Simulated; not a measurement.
# Zn2Sc2, a composed functional: a self-consistent calculation at fixed positions

Program: an electronic-structure code (development build), plane waves with its own PAW datasets. The cell is a known structure type with other elements put in, at an estimated volume, with no exact symmetry. It was generated, and needn't be a real material.

## Input

Lengths are in Å, energies in eV and positions fractional. Keys for the starting density, mixing and convergence are left out.

```yaml
crystal:
  lattice:
    - [6.59260424, 0.00059424, -0.01143537]
    - [0.00029662, 3.29563847, -0.00947089]
    - [-0.00571769, -0.00947089, 3.29947456]
  atoms:
    - { symbol: Zn, position: [0.251589, 0.479815, 0.509904] }
    - { symbol: Zn, position: [0.745066, 0.487003, 0.491318] }
    - { symbol: Sc, position: [0.00089, 0.969137, 0.02784] }
    - { symbol: Sc, position: [0.497385, 0.985874, 5.4e-05] }
kpoints:
  mp_grid: { grid: [3, 6, 6], shift: [0.0, 0.5, 0.0] }
magnetization:
  spin_polarized: false
scf:
  occupations: { method: fermi_dirac, width: 0.1276 }
  lower_state_search: "off"
hamiltonian:
  pseudopotentials: { kind: paw }
  xc: { exchange: { pbe: 0.41, rpbe: 0.59 }, correlation: lyp }
basis:
  ecutwfc: 420
```

## Result

- Free energy: -10924.7912 eV per cell, -2731.1978 eV per atom (its zero depends on the PAW datasets)
- Energy extrapolated to zero smearing: -10924.6917 eV per cell
- Valence electrons: 46
- k-points at the start of the run: 54
- Spin: not polarised

Electrons near each atom are the smooth valence density's integral over a sphere (radii in Å: Zn 1.40, Sc 1.40). The spheres may overlap, only waves up to 11 Å⁻¹ are summed, and the values aren't ionic charges.

| Atom | Electrons |
|---|---|
| Zn 1 | 11.44 |
| Zn 2 | 11.42 |
| Sc 3 | 9.53 |
| Sc 4 | 9.53 |

Long-wave Fourier components of the smooth valence density, as its integral over the cell times exp(-iG·r), in electrons:

| h k l | d, Å | Re | Im |
|---|---|---|---|
| 1 0 0 | 6.593 | -0.45 | -0.22 |
| 0 0 1 | 3.299 | -4.28 | -1.14 |
| 2 0 0 | 3.296 | -4.19 | -0.23 |
| 0 1 0 | 3.296 | -4.26 | 0.07 |
| 1 0 -1 | 2.955 | -0.74 | 0.94 |
| 1 1 0 | 2.948 | -0.12 | 0.51 |
| 1 -1 0 | 2.948 | 0.61 | -0.86 |
| 1 0 1 | 2.946 | 1.23 | -1.21 |
| 0 1 -1 | 2.338 | 23.7 | 3.76 |
| 2 0 -1 | 2.336 | 24.1 | 1.32 |
| 2 1 0 | 2.331 | 23.9 | 3.28 |
| 2 -1 0 | 2.330 | 24.0 | -2.46 |
| 2 0 1 | 2.328 | 24.0 | -0.50 |
| 0 1 1 | 2.325 | 24.0 | 1.96 |

This state isn't known to be the ground state.
